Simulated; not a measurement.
# Zn2Cr4S8, PBE: a self-consistent calculation at fixed positions

Program: an electronic-structure code (development build), plane waves with its own PAW datasets. The cell is a slab in vacuum. It was generated, and needn't be a real material.

## Input

Lengths are in Å, energies in eV and positions fractional. Keys for the starting density, mixing and convergence are left out.

```yaml
crystal:
  lattice:
    - [10.062885, 0.0, 0.0]
    - [0.031721, -7.137858, 0.0]
    - [0.0, 0.0, 19.07509168]
  atoms:
    - { symbol: Zn, position: [0.398338, 0.416075, 0.54367364] }
    - { symbol: Zn, position: [0.644544, 0.879611, 0.53566406] }
    - { symbol: Cr, position: [0.997095, 0.635036, 0.54855639] }
    - { symbol: Cr, position: [0.007405, 0.150692, 0.54068813] }
    - { symbol: Cr, position: [0.772817, 0.349197, 0.4555993] }
    - { symbol: Cr, position: [0.249042, 0.867312, 0.44729453] }
    - { symbol: S, position: [0.778153, 0.137, 0.552475] }
    - { symbol: S, position: [0.253051, 0.656053, 0.55393045] }
    - { symbol: S, position: [0.48786, 0.847227, 0.4532616] }
    - { symbol: S, position: [0.518749, 0.379472, 0.4456073] }
    - { symbol: S, position: [0.777331, 0.634528, 0.55439271] }
    - { symbol: S, position: [0.264958, 0.096066, 0.53552671] }
    - { symbol: S, position: [0.983569, 0.376213, 0.46812644] }
    - { symbol: S, position: [0.043191, 0.908385, 0.45545996] }
kpoints:
  mp_grid: { grid: [2, 3, 1], shift: [0.5, 0.5, 0.0] }
magnetization:
  spin_polarized: false
scf:
  occupations: { method: cold, width: 0.0712 }
  lower_state_search: "off"
hamiltonian:
  pseudopotentials: { kind: paw }
  xc: pbe
efield:
  axis: 3
  dipole_correction: true
  amplitude: 0.241
basis:
  ecutwfc: 420
```

## Result

- Free energy: -27359.6430 eV per cell, -1954.2602 eV per atom (its zero depends on the PAW datasets)
- Energy extrapolated to zero smearing: -27359.6416 eV per cell
- Valence electrons: 128
- k-points at the start of the run: 3
- Spin: not polarised

Electrons near each atom are the smooth valence density's integral over a sphere (radii in Å: Zn 1.40, Cr 1.40, S 1.32). The spheres may overlap, only waves up to 11 Å⁻¹ are summed, and the values aren't ionic charges.

| Atom | Electrons |
|---|---|
| Zn 1 | 11.21 |
| Zn 2 | 11.41 |
| Cr 3 | 13.09 |
| Cr 4 | 13.36 |
| Cr 5 | 13.18 |
| Cr 6 | 13.38 |
| S 7 | 5.33 |
| S 8 | 5.24 |
| S 9 | 5.21 |
| S 10 | 5.15 |
| S 11 | 5.35 |
| S 12 | 5.17 |
| S 13 | 5.57 |
| S 14 | 5.41 |

Long-wave Fourier components of the smooth valence density, as its integral over the cell times exp(-iG·r), in electrons:

| h k l | d, Å | Re | Im |
|---|---|---|---|
| 0 0 1 | 19.075 | -121 | 5.73 |
| 1 0 0 | 10.063 | 13.3 | 0.82 |
| 0 0 2 | 9.537 | 101 | -10.7 |
| 1 0 1 | 8.900 | -14.2 | 3.25 |
| 1 0 -1 | 8.900 | -11.3 | -5.10 |
| 0 1 0 | 7.138 | -0.18 | 1.50 |
| 1 0 2 | 6.922 | 13.6 | -6.17 |
| 1 0 -2 | 6.922 | 8.52 | 8.67 |
| 0 1 1 | 6.685 | -0.96 | -3.36 |
| 0 1 -1 | 6.685 | 0.95 | 1.22 |
| 0 0 3 | 6.358 | -73.3 | 14.5 |
| 1 1 0 | 5.834 | 13.9 | -11.3 |
| 1 -1 0 | 5.810 | -10.8 | -4.00 |
| 0 1 2 | 5.715 | 2.20 | 3.95 |

This state isn't known to be the ground state.
